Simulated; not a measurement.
# Al4Ag3, PBE: a self-consistent calculation at fixed positions

Program: an electronic-structure code (development build), plane waves with its own PAW datasets. The system is an isolated atom, molecule or cluster in a periodic box.

## Input

Lengths are in Å, energies in eV and positions fractional. Keys for the starting density, mixing and convergence are left out.

```yaml
crystal:
  lattice:
    - [15.72907, 0.0, 0.0]
    - [0.0, 15.72907, 0.0]
    - [0.0, 0.0, 15.72907]
  atoms:
    - { symbol: Al, position: [0.404891733, 0.445088932, 0.358256429] }
    - { symbol: Al, position: [0.5, 0.609822137, 0.358256429] }
    - { symbol: Al, position: [0.595108267, 0.445088932, 0.358256429] }
    - { symbol: Al, position: [0.5, 0.5, 0.5] }
    - { symbol: Ag, position: [0.404891733, 0.554911068, 0.638460932] }
    - { symbol: Ag, position: [0.5, 0.390177863, 0.638460932] }
    - { symbol: Ag, position: [0.595108267, 0.554911068, 0.638460932] }
kpoints:
  mp_grid: { grid: [1, 1, 1], shift: [0.0, 0.0, 0.0] }
magnetization:
  spin_polarized: true
scf:
  occupations: { method: fermi_dirac }
hamiltonian:
  pseudopotentials: { kind: paw }
  xc: pbe
basis:
  ecutwfc: 420
```

## Result

- Free energy: -24911.1287 eV per cell, -3558.7327 eV per atom (its zero depends on the PAW datasets)
- Energy extrapolated to zero smearing: -24911.0282 eV per cell
- Valence electrons: 69
- k-points at the start of the run: 1
- Spin: collinear
- Total spin moment of the cell: about 1.2 μB

Electrons near each atom are the smooth valence density's integral over a sphere (radii in Å: Al 1.40, Ag 1.40). The spheres may overlap, only waves up to 11 Å⁻¹ are summed, and the values aren't ionic charges. The spin moments are the program's own, from other spheres that don't overlap.

| Atom | Electrons | Spin moment, μB |
|---|---|---|
| Al 1 | 1.65 | 0.16 |
| Al 2 | 1.65 | 0.16 |
| Al 3 | 1.65 | 0.16 |
| Al 4 | 1.87 | 0.00 |
| Ag 5 | 17.87 | -0.02 |
| Ag 6 | 17.87 | -0.02 |
| Ag 7 | 17.87 | -0.02 |

Long-wave Fourier components of the smooth valence density, as its integral over the cell times exp(-iG·r), in electrons:

| h k l | d, Å | Re | Im |
|---|---|---|---|
| 0 0 1 | 15.729 | -44.3 | 36.3 |
| 0 1 0 | 15.729 | -59.9 | 0.62 |
| 1 0 0 | 15.729 | -59.9 | 0.00 |
| 0 1 1 | 11.122 | 37.9 | -32.3 |
| 0 1 -1 | 11.122 | 39.2 | 31.5 |
| 1 0 1 | 11.122 | 38.5 | -31.9 |
| 1 0 -1 | 11.122 | 38.5 | 31.9 |
| 1 1 0 | 11.122 | 51.6 | 1.20 |
| 1 -1 0 | 11.122 | 51.6 | -1.20 |
| 1 1 1 | 9.081 | -34.5 | 26.9 |
| 1 1 -1 | 9.081 | -32.1 | -28.5 |
| 1 -1 1 | 9.081 | -32.1 | 28.5 |
| 1 -1 -1 | 9.081 | -34.5 | -26.9 |
| 0 0 2 | 7.864 | -7.81 | -45.9 |

This state isn't known to be the ground state.
